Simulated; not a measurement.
# CsHgCl3, PBE with spin-orbit coupling: a self-consistent calculation at fixed positions

Program: an electronic-structure code (development build), plane waves with its own PAW datasets. The cell is a known structure type with other elements put in, at an estimated volume, with no exact symmetry. It was generated, and needn't be a real material.

## Input

Lengths are in Å, energies in eV and positions fractional. Keys for the starting density, mixing and convergence are left out.

```yaml
crystal:
  lattice:
    - [5.37740306, 0.06777812, 0.01305186]
    - [0.06777812, 5.41746822, 0.00581726]
    - [0.01305186, 0.00581726, 5.31210777]
  atoms:
    - { symbol: Cs, position: [0.01554, 0.96656, 0.945271] }
    - { symbol: Hg, position: [0.508615, 0.518319, 0.521823] }
    - { symbol: Cl, position: [0.009624, 0.492238, 0.5051] }
    - { symbol: Cl, position: [0.508521, 0.983678, 0.476183] }
    - { symbol: Cl, position: [0.511873, 0.527832, 0.983931] }
kpoints:
  mp_grid: { grid: [4, 4, 4], shift: [0.0, 0.0, 0.0] }
magnetization:
  noncollinear: true
  spin_orbit: true
scf:
  occupations: { method: fermi_dirac }
hamiltonian:
  pseudopotentials: { kind: paw_fr }
  xc: pbe
basis:
  ecutwfc: 420
```

## Result

- Free energy: -22773.2986 eV per cell, -4554.6597 eV per atom (its zero depends on the PAW datasets)
- Energy extrapolated to zero smearing: -22773.2934 eV per cell
- Valence electrons: 50
- k-points at the start of the run: 36
- Spin: spinor wavefunctions, with every site's spin moment under 0.01 μB

Electrons near each atom are the smooth valence density's integral over a sphere (radii in Å: Cs 1.40, Hg 1.40, Cl 1.28). The spheres may overlap, only waves up to 11 Å⁻¹ are summed, and the values aren't ionic charges.

| Atom | Electrons |
|---|---|
| Cs 1 | 6.68 |
| Hg 2 | 18.45 |
| Cl 3 | 6.18 |
| Cl 4 | 6.19 |
| Cl 5 | 6.21 |

Long-wave Fourier components of the smooth valence density, as its integral over the cell times exp(-iG·r), in electrons:

| h k l | d, Å | Re | Im |
|---|---|---|---|
| 0 1 0 | 5.416 | -16.4 | 4.54 |
| 1 0 0 | 5.376 | -16.4 | 0.70 |
| 0 0 1 | 5.312 | -16.6 | 4.25 |
| 1 1 0 | 3.864 | 14.1 | -3.30 |
| 0 1 1 | 3.796 | 13.4 | -2.08 |
| 0 1 -1 | 3.788 | 14.4 | 1.59 |
| 1 0 1 | 3.788 | 13.9 | -0.97 |
| 1 0 -1 | 3.769 | 13.8 | -0.63 |
| 1 -1 0 | 3.769 | 14.1 | 1.25 |
| 1 1 1 | 3.132 | 1.73 | 5.36 |
| 1 1 -1 | 3.118 | 1.20 | -1.90 |
| 1 -1 1 | 3.076 | 1.29 | 1.27 |
| 1 -1 -1 | 3.071 | 0.77 | -5.79 |
| 0 2 0 | 2.708 | 21.9 | -1.75 |

This state isn't known to be the ground state.
